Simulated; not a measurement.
# Ti2, revPBE +U: a self-consistent calculation at fixed positions

Program: an electronic-structure code (development build), plane waves with its own PAW datasets. The system is an isolated atom, molecule or cluster in a periodic box.

## Input

Lengths are in Å, energies in eV and positions fractional. Keys for the starting density, mixing and convergence are left out.

```yaml
crystal:
  lattice:
    - [12.270415, 0.0, 0.0]
    - [0.0, 12.474161, 0.0]
    - [0.0, 0.0, 12.336596]
  atoms:
    - { symbol: Ti, position: [0.506883, 0.654145, 0.13089] }
    - { symbol: Ti, position: [0.538691, 0.754953, 0.861577] }
kpoints:
  mp_grid: { grid: [1, 1, 1], shift: [0.0, 0.0, 0.0] }
magnetization:
  spin_polarized: false
scf:
  occupations: { method: fermi_dirac }
  lower_state_search: "off"
hamiltonian:
  pseudopotentials: { kind: paw }
  xc: revpbe
  hubbard:
    projectors: all-electron-ortho-atomic
    sites: [{ species: Ti, l: d, u_eff: 1.81 }]
basis:
  ecutwfc: 420
```

## Result

- Free energy: -4992.7462 eV per cell, -2496.3731 eV per atom (its zero depends on the PAW datasets)
- Energy extrapolated to zero smearing: -4992.5892 eV per cell
- Valence electrons: 24
- k-points at the start of the run: 1
- Spin: not polarised

Electrons near each atom are the smooth valence density's integral over a sphere (radii in Å: Ti 1.40). The spheres may overlap, only waves up to 11 Å⁻¹ are summed, and the values aren't ionic charges.

| Atom | Electrons |
|---|---|
| Ti 1 | 10.36 |
| Ti 2 | 10.36 |

Eigenvalues of the Hubbard occupation matrices (for one spin):

- Ti 1 3d: 0.00 0.00 0.00 0.23 0.96
- Ti 2 3d: 0.00 0.00 0.00 0.23 0.96

Long-wave Fourier components of the smooth valence density, as its integral over the cell times exp(-iG·r), in electrons:

| h k l | d, Å | Re | Im |
|---|---|---|---|
| 0 1 0 | 12.474 | -6.15 | 21.0 |
| 0 0 1 | 12.337 | 15.3 | 0.36 |
| 1 0 0 | 12.270 | -22.6 | 3.26 |
| 0 1 1 | 8.771 | -5.81 | 18.2 |
| 0 1 -1 | 8.771 | -2.30 | 8.59 |
| 1 1 0 | 8.748 | 2.87 | -20.0 |
| 1 -1 0 | 8.748 | 8.95 | 19.6 |
| 1 0 1 | 8.700 | -16.1 | 1.94 |
| 1 0 -1 | 8.700 | -12.8 | 2.16 |
| 1 1 1 | 7.136 | 3.19 | -19.0 |
| 1 1 -1 | 7.136 | 0.78 | -6.55 |
| 1 -1 1 | 7.136 | 4.12 | 9.62 |
| 1 -1 -1 | 7.136 | 7.52 | 15.5 |
| 0 2 0 | 6.237 | -14.0 | -8.98 |

A later search on this cell and these settings reached a state 29 meV per atom lower, so the state above isn't the ground state.
